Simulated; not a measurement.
# Pd2Si2La, LDA: a self-consistent calculation at fixed positions

Program: an electronic-structure code (development build), plane waves with its own PAW datasets. The cell matches entry 1539730 of the Crystallography Open Database, at 1.010 times its volume per atom.

## Input

Lengths are in Å, energies in eV and positions fractional. Keys for the starting density, mixing and convergence are left out.

```yaml
crystal:
  lattice:
    - [-2.1466138, 2.1466138, 4.96645866]
    - [2.1466138, -2.1466138, 4.96645866]
    - [2.1466138, 2.1466138, -4.96645866]
  atoms:
    - { symbol: Pd, position: [0.75, 0.25, 0.5], spin: 1, spin_axis: [-0.6687, -0.0164, -0.74335] }
    - { symbol: Pd, position: [0.25, 0.75, 0.5], spin: 1, spin_axis: [0.62431, -0.7547, -0.20164] }
    - { symbol: Si, position: [0.375, 0.375, 0.0] }
    - { symbol: Si, position: [0.625, 0.625, 0.0] }
    - { symbol: La, position: [0.0, 0.0, 0.0] }
kpoints:
  mp_grid: { grid: [5, 5, 6], shift: [0.0, 0.0, 0.5] }
magnetization:
  noncollinear: true
  spin_orbit: false
scf:
  occupations: { method: fermi_dirac }
hamiltonian:
  pseudopotentials: { kind: paw }
  xc: lda
basis:
  ecutwfc: 420
```

## Result

- Free energy: -20987.5005 eV per cell, -4197.5001 eV per atom (its zero depends on the PAW datasets)
- Energy extrapolated to zero smearing: -20987.4526 eV per cell
- Valence electrons: 55
- k-points at the start of the run: 45
- Spin: spinor wavefunctions, with every site's spin moment under 0.01 μB

Electrons near each atom are the smooth valence density's integral over a sphere (radii in Å: Pd 1.40, Si 1.40, La 1.40). The spheres may overlap, only waves up to 11 Å⁻¹ are summed, and the values aren't ionic charges.

| Atom | Electrons |
|---|---|
| Pd 1 | 17.52 |
| Pd 2 | 17.52 |
| Si 3 | 3.56 |
| Si 4 | 3.56 |
| La 5 | 8.21 |

Long-wave Fourier components of the smooth valence density, as its integral over the cell times exp(-iG·r), in electrons:

| h k l | d, Å | Re | Im |
|---|---|---|---|
| 1 1 -1 | 4.966 | -23.1 | 0.00 |
| 0 1 0 | 3.941 | 3.14 | 0.00 |
| 0 1 -1 | 3.941 | 3.14 | 0.00 |
| 1 0 0 | 3.941 | 3.14 | 0.00 |
| 1 0 -1 | 3.941 | 3.14 | 0.00 |
| 0 0 1 | 3.036 | -17.3 | 0.00 |
| 1 -1 0 | 3.036 | -17.3 | 0.00 |
| 1 2 -2 | 2.622 | 3.98 | 0.00 |
| 1 2 -1 | 2.622 | 3.98 | 0.00 |
| 2 1 -2 | 2.622 | 3.98 | 0.00 |
| 2 1 -1 | 2.622 | 3.98 | 0.00 |
| 0 2 -1 | 2.590 | 23.3 | 0.00 |
| 1 1 0 | 2.590 | 23.3 | 0.00 |
| 1 1 -2 | 2.590 | 23.3 | 0.00 |

This state isn't known to be the ground state.
